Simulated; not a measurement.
# Cl4Be2, PBE: a self-consistent calculation at fixed positions

Program: an electronic-structure code (development build), plane waves with its own PAW datasets. The cell is a known structure type with other elements put in, then strained and with its atoms displaced. It was generated, and needn't be a real material.

## Input

Lengths are in Å, energies in eV and positions fractional. Keys for the starting density, mixing and convergence are left out.

```yaml
crystal:
  lattice:
    - [3.326019, 0.036441, -0.025263]
    - [1.627825, -3.338277, -0.053953]
    - [0.087455, -0.148157, -11.529207]
  atoms:
    - { symbol: Cl, position: [0.520132, 0.955886, 0.739973] }
    - { symbol: Cl, position: [0.468764, 0.066675, 0.242771] }
    - { symbol: Cl, position: [0.214558, 0.596922, 0.999587] }
    - { symbol: Cl, position: [0.78216, 0.411867, 0.500729] }
    - { symbol: Be, position: [0.671994, 0.659916, 0.624901] }
    - { symbol: Be, position: [0.330073, 0.334348, 0.119165] }
kpoints:
  mp_grid: { grid: [6, 5, 2], shift: [0.5, 0.5, 0.5] }
magnetization:
  spin_polarized: false
scf:
  occupations: { method: methfessel_paxton, width: 0.0322 }
  lower_state_search: "off"
hamiltonian:
  pseudopotentials: { kind: paw }
  xc: pbe
basis:
  ecutwfc: 420
```

## Result

- Free energy: -4508.4441 eV per cell, -751.4073 eV per atom (its zero depends on the PAW datasets)
- Energy extrapolated to zero smearing: -4508.4441 eV per cell
- Valence electrons: 32
- k-points at the start of the run: 30
- Spin: not polarised

Electrons near each atom are the smooth valence density's integral over a sphere (radii in Å: Cl 1.28, Be 1.31). The spheres may overlap, only waves up to 11 Å⁻¹ are summed, and the values aren't ionic charges.

| Atom | Electrons |
|---|---|
| Cl 1 | 6.38 |
| Cl 2 | 6.38 |
| Cl 3 | 6.42 |
| Cl 4 | 6.38 |
| Be 5 | 3.40 |
| Be 6 | 3.64 |

Long-wave Fourier components of the smooth valence density, as its integral over the cell times exp(-iG·r), in electrons:

| h k l | d, Å | Re | Im |
|---|---|---|---|
| 0 0 1 | 11.525 | -0.08 | 0.07 |
| 0 0 2 | 5.763 | 0.18 | -3.93 |
| 0 0 3 | 3.842 | 0.27 | 0.10 |
| 0 1 0 | 3.355 | 0.07 | -0.36 |
| 0 1 1 | 3.244 | -3.41 | 3.50 |
| 0 1 -1 | 3.200 | 3.40 | 3.11 |
| 1 0 0 | 3.006 | -6.06 | -0.24 |
| 1 1 0 | 2.954 | -4.85 | 0.22 |
| 0 1 2 | 2.932 | -12.3 | 0.33 |
| 1 0 1 | 2.910 | -1.71 | -7.35 |
| 1 0 -1 | 2.906 | 1.93 | -7.26 |
| 0 0 4 | 2.881 | 12.3 | 1.30 |
| 1 1 1 | 2.879 | 2.09 | 6.89 |
| 0 1 -2 | 2.868 | -11.8 | 0.81 |

This state isn't known to be the ground state.
